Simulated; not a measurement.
# Ge6Mn2, PBEsol: a self-consistent calculation at fixed positions

Program: an electronic-structure code (development build), plane waves with its own PAW datasets. The cell is a known structure type with other elements put in, at an estimated volume. It was generated, and needn't be a real material.

## Input

Lengths are in Å, energies in eV and positions fractional. Keys for the starting density, mixing and convergence are left out.

```yaml
crystal:
  lattice:
    - [4.73364412, 0.0, 0.0]
    - [0.0, 4.73364412, 0.0]
    - [0.0, 0.0, 4.73364412]
  atoms:
    - { symbol: Ge, position: [0.25, 0.0, 0.5] }
    - { symbol: Ge, position: [0.5, 0.75, 0.0] }
    - { symbol: Ge, position: [0.75, 0.0, 0.5] }
    - { symbol: Ge, position: [0.5, 0.25, 0.0] }
    - { symbol: Ge, position: [0.0, 0.5, 0.75] }
    - { symbol: Ge, position: [0.0, 0.5, 0.25] }
    - { symbol: Mn, position: [0.0, 0.0, 0.0], spin: 4.5, spin_axis: [0.44721, 0.0, 0.89443] }
    - { symbol: Mn, position: [0.5, 0.5, 0.5], spin: 4.5, spin_axis: [0.44721, 0.0, -0.89443] }
kpoints:
  mp_grid: { grid: [4, 4, 4], shift: [0.0, 0.0, 0.0] }
magnetization:
  noncollinear: true
  spin_orbit: false
scf:
  occupations: { method: fermi_dirac }
hamiltonian:
  pseudopotentials: { kind: paw }
  xc: pbesol
basis:
  ecutwfc: 420
```

## Result

- Free energy: -33255.7368 eV per cell, -4156.9671 eV per atom (its zero depends on the PAW datasets)
- Energy extrapolated to zero smearing: -33255.6803 eV per cell
- Valence electrons: 114
- k-points at the start of the run: 10
- Spin: spinor wavefunctions
- Total spin moment of the cell: about (0.0, 0.0, 0.0) μB

Electrons near each atom are the smooth valence density's integral over a sphere (radii in Å: Ge 1.40, Mn 1.40). The spheres may overlap, only waves up to 11 Å⁻¹ are summed, and the values aren't ionic charges. The spin moments are the program's own, under a smooth weight round each atom that overlaps its neighbours', so an atom can show some of a neighbour's spin and they needn't add up to the total.

| Atom | Electrons | Spin moment (x, y, z), μB |
|---|---|---|
| Ge 1 | 13.25 | 0.00, 0.00, 0.00 |
| Ge 2 | 13.25 | 0.00, 0.00, 0.00 |
| Ge 3 | 13.25 | 0.00, 0.00, 0.00 |
| Ge 4 | 13.25 | 0.00, 0.00, 0.00 |
| Ge 5 | 13.25 | 0.00, 0.00, 0.00 |
| Ge 6 | 13.25 | 0.00, 0.00, 0.00 |
| Mn 7 | 14.95 | 0.00, 0.00, 1.79 |
| Mn 8 | 14.95 | 0.00, 0.00, -1.79 |

Long-wave Fourier components of the smooth valence density, as its integral over the cell times exp(-iG·r), in electrons:

| h k l | d, Å | Re | Im |
|---|---|---|---|
| 0 1 1 | 3.347 | 1.79 | 0.00 |
| 0 1 -1 | 3.347 | 1.79 | 0.00 |
| 1 0 1 | 3.347 | 1.79 | 0.00 |
| 1 0 -1 | 3.347 | 1.79 | 0.00 |
| 1 1 0 | 3.347 | 1.79 | 0.00 |
| 1 -1 0 | 3.347 | 1.79 | 0.00 |
| 0 0 2 | 2.367 | 34.1 | 0.00 |
| 0 2 0 | 2.367 | 34.1 | 0.00 |
| 2 0 0 | 2.367 | 34.1 | 0.00 |
| 0 1 2 | 2.117 | 30.5 | 0.00 |
| 0 1 -2 | 2.117 | 30.5 | 0.00 |
| 0 2 1 | 2.117 | -30.5 | 0.00 |
| 0 2 -1 | 2.117 | -30.5 | 0.00 |
| 1 0 2 | 2.117 | -30.5 | 0.00 |

This state isn't known to be the ground state.
